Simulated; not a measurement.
# MnAgO2, a composed functional: a self-consistent calculation at fixed positions

Program: an electronic-structure code (development build), plane waves with its own PAW datasets. The cell is a known structure type with other elements put in, at an estimated volume. It was generated, and needn't be a real material.

## Input

Lengths are in Å, energies in eV and positions fractional. Keys for the starting density, mixing and convergence are left out.

```yaml
crystal:
  lattice:
    - [2.983471, 0.0, 0.0]
    - [-1.491736, 2.583763, 0.0]
    - [0.0, -1.722505, 6.215984]
  atoms:
    - { symbol: Mn, position: [0.5, 0.0, 0.5], spin: 4.5 }
    - { symbol: Ag, position: [0.0, 0.0, 0.0] }
    - { symbol: O, position: [0.1155, 0.231, 0.3465] }
    - { symbol: O, position: [0.8845, 0.769, 0.6535] }
kpoints:
  mp_grid: { grid: [7, 7, 3], shift: [0, 0, 0] }
magnetization:
  spin_polarized: true
scf:
  occupations: { method: fermi_dirac }
hamiltonian:
  pseudopotentials: { kind: paw }
  xc:
    exchange: pbe
    correlation: pbe
    exx: { coeff: 0.387, omega: 0.278 }
basis:
  ecutwfc: 420
```

## Result

- Free energy: -12627.2837 eV per cell, -3156.8209 eV per atom (its zero depends on the PAW datasets)
- Energy extrapolated to zero smearing: -12627.2837 eV per cell
- Valence electrons: 46
- k-points at the start of the run: 44
- Spin: collinear
- Total spin moment of the cell: about 4.0 μB

Electrons near each atom are the smooth valence density's integral over a sphere (radii in Å: Mn 1.40, Ag 1.40, O 0.95). The spheres may overlap, only waves up to 11 Å⁻¹ are summed, and the values aren't ionic charges. The spin moments are the program's own, from other spheres that don't overlap.

| Atom | Electrons | Spin moment, μB |
|---|---|---|
| Mn 1 | 15.20 | 3.42 |
| Ag 2 | 18.07 | 0.01 |
| O 3 | 5.81 | 0.04 |
| O 4 | 5.81 | 0.04 |

Long-wave Fourier components of the smooth valence density, as its integral over the cell times exp(-iG·r), in electrons:

| h k l | d, Å | Re | Im |
|---|---|---|---|
| 0 0 1 | 6.216 | -2.83 | 0.00 |
| 0 0 2 | 3.108 | 20.2 | 0.00 |
| 0 1 -1 | 2.559 | 7.92 | 0.00 |
| 1 0 0 | 2.559 | 7.92 | 0.00 |
| 1 -1 0 | 2.559 | 7.92 | 0.00 |
| 0 1 0 | 2.490 | 20.7 | 0.00 |
| 1 -1 1 | 2.490 | 20.8 | 0.00 |
| 1 0 -1 | 2.490 | 20.8 | 0.00 |
| 0 1 -2 | 2.260 | 11.3 | 0.00 |
| 1 0 1 | 2.260 | 11.3 | 0.00 |
| 1 -1 -1 | 2.260 | 11.3 | 0.00 |
| 0 1 1 | 2.124 | -4.51 | 0.00 |
| 1 0 -2 | 2.124 | -4.67 | 0.00 |
| 1 -1 2 | 2.124 | -4.67 | 0.00 |

This state isn't known to be the ground state.
